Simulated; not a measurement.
# CoTaBa2O6, r2SCAN: a self-consistent calculation at fixed positions

Program: an electronic-structure code (development build), plane waves with its own PAW datasets. The cell is a known structure type with other elements put in, at an estimated volume. It was generated, and needn't be a real material.

## Input

Lengths are in Å, energies in eV and positions fractional. Keys for the starting density, mixing and convergence are left out.

```yaml
crystal:
  lattice:
    - [0.0, 3.94195752, 3.94195752]
    - [3.94195752, 0.0, 3.94195752]
    - [3.94195752, 3.94195752, 0.0]
  symmetry: { detect: false, time_reversal: true }
  atoms:
    - { symbol: Co, position: [0.0, 0.0, 0.0], spin: 4.0 }
    - { symbol: Ta, position: [0.5, 0.5, 0.5] }
    - { symbol: Ba, position: [0.25, 0.25, 0.25] }
    - { symbol: Ba, position: [0.75, 0.75, 0.75] }
    - { symbol: O, position: [0.752412664, 0.247587336, 0.247587336] }
    - { symbol: O, position: [0.247587336, 0.752412664, 0.752412664] }
    - { symbol: O, position: [0.247587336, 0.752412664, 0.247587336] }
    - { symbol: O, position: [0.752412664, 0.247587336, 0.752412664] }
    - { symbol: O, position: [0.247587336, 0.247587336, 0.752412664] }
    - { symbol: O, position: [0.752412664, 0.752412664, 0.247587336] }
kpoints:
  mp_grid: { grid: [4, 4, 4], shift: [0.0, 0.0, 0.0] }
magnetization:
  spin_polarized: true
scf:
  occupations: { method: gaussian, width: 0.0287 }
hamiltonian:
  pseudopotentials: { kind: paw }
  xc: r2scan
basis:
  ecutwfc: 500
```

## Result

- Free energy: -30428.2793 eV per cell, -3042.8279 eV per atom (its zero depends on the PAW datasets)
- Energy extrapolated to zero smearing: -30428.2793 eV per cell
- Valence electrons: 86
- k-points at the start of the run: 36
- Spin: collinear, with every site's spin moment under 0.01 μB

Electrons near each atom are the smooth valence density's integral over a sphere (radii in Å: Co 1.39, Ta 1.40, Ba 1.40, O 0.95). The spheres may overlap, only waves up to 11 Å⁻¹ are summed, and the values aren't ionic charges.

| Atom | Electrons |
|---|---|
| Co 1 | 17.37 |
| Ta 2 | 11.91 |
| Ba 3 | 7.47 |
| Ba 4 | 7.47 |
| O 5 | 5.78 |
| O 6 | 5.78 |
| O 7 | 5.78 |
| O 8 | 5.78 |
| O 9 | 5.78 |
| O 10 | 5.78 |

Long-wave Fourier components of the smooth valence density, as its integral over the cell times exp(-iG·r), in electrons:

| h k l | d, Å | Re | Im |
|---|---|---|---|
| 0 0 1 | 4.552 | 5.84 | 0.00 |
| 0 1 0 | 4.552 | 5.84 | 0.00 |
| 1 0 0 | 4.552 | 5.84 | 0.00 |
| 1 1 1 | 4.552 | 5.84 | 0.00 |
| 0 1 1 | 3.942 | 22.1 | 0.00 |
| 1 0 1 | 3.942 | 22.1 | 0.00 |
| 1 1 0 | 3.942 | 22.1 | 0.00 |
| 1 2 1 | 2.787 | 15.1 | 0.00 |
| 2 1 1 | 2.787 | 15.1 | 0.00 |
| 0 1 -1 | 2.787 | 15.1 | 0.00 |
| 1 0 -1 | 2.787 | 15.1 | 0.00 |
| 1 1 2 | 2.787 | 15.1 | 0.00 |
| 1 -1 0 | 2.787 | 15.1 | 0.00 |
| 0 1 2 | 2.377 | 6.03 | 0.00 |

This state isn't known to be the ground state.
